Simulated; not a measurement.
# SrH6B2Sn, r2SCAN with spin-orbit coupling: a self-consistent calculation at fixed positions

Program: an electronic-structure code (development build), plane waves with its own PAW datasets. The cell is a known structure type with other elements put in, at an estimated volume. It was generated, and needn't be a real material.

## Input

Lengths are in Å, energies in eV and positions fractional. Keys for the starting density, mixing and convergence are left out.

```yaml
crystal:
  lattice:
    - [2.403465, 4.162922, 0.0]
    - [-2.403465, 4.162922, 0.0]
    - [-2.403465, 1.387638, 5.437668]
  atoms:
    - { symbol: Sr, position: [0.0, 0.0, 0.0] }
    - { symbol: H, position: [0.46, 0.213, 0.738] }
    - { symbol: H, position: [0.327, 0.722, 0.738] }
    - { symbol: H, position: [0.951, 0.589, 0.738] }
    - { symbol: H, position: [0.54, 0.787, 0.262] }
    - { symbol: H, position: [0.673, 0.278, 0.262] }
    - { symbol: H, position: [0.049, 0.411, 0.262] }
    - { symbol: B, position: [0.262, 0.476, 0.786] }
    - { symbol: B, position: [0.738, 0.524, 0.214] }
    - { symbol: Sn, position: [0.5, 0.0, 0.5] }
kpoints:
  mp_grid: { grid: [5, 5, 4], shift: [0.0, 0.5, 0.0] }
magnetization:
  noncollinear: true
  spin_orbit: true
scf:
  occupations: { method: fermi_dirac, width: 0.0149 }
hamiltonian:
  pseudopotentials: { kind: paw_fr }
  xc: r2scan
basis:
  ecutwfc: 500
```

## Result

- Free energy: -9985.2329 eV per cell, -998.5233 eV per atom (its zero depends on the PAW datasets)
- Energy extrapolated to zero smearing: -9985.2326 eV per cell
- Valence electrons: 36
- k-points at the start of the run: 51
- Spin: spinor wavefunctions, with every site's spin moment under 0.01 μB

Electrons near each atom are the smooth valence density's integral over a sphere (radii in Å: Sr 1.40, H 0.66, B 1.15, Sn 1.40). The spheres may overlap, only waves up to 11 Å⁻¹ are summed, and the values aren't ionic charges.

| Atom | Electrons |
|---|---|
| Sr 1 | 8.02 |
| H 2 | 0.75 |
| H 3 | 0.75 |
| H 4 | 0.75 |
| H 5 | 0.75 |
| H 6 | 0.75 |
| H 7 | 0.75 |
| B 8 | 3.04 |
| B 9 | 3.04 |
| Sn 10 | 12.26 |

Long-wave Fourier components of the smooth valence density, as its integral over the cell times exp(-iG·r), in electrons:

| h k l | d, Å | Re | Im |
|---|---|---|---|
| 0 0 1 | 5.438 | -3.19 | 0.00 |
| 1 1 0 | 4.034 | -5.05 | 0.00 |
| 0 1 1 | 4.034 | -5.06 | 0.00 |
| 1 0 0 | 4.034 | -5.05 | 0.00 |
| 1 1 1 | 3.708 | 10.2 | 0.00 |
| 0 1 0 | 3.708 | 10.2 | 0.00 |
| 1 0 -1 | 3.708 | 10.2 | 0.00 |
| 0 1 2 | 2.913 | 16.0 | 0.00 |
| 1 0 1 | 2.913 | 16.0 | 0.00 |
| 1 1 -1 | 2.913 | 16.0 | 0.00 |
| 0 0 2 | 2.719 | 6.16 | 0.00 |
| 1 1 2 | 2.568 | -3.39 | 0.00 |
| 0 1 -1 | 2.568 | -3.39 | 0.00 |
| 1 0 -2 | 2.568 | -3.39 | 0.00 |

This state isn't known to be the ground state.
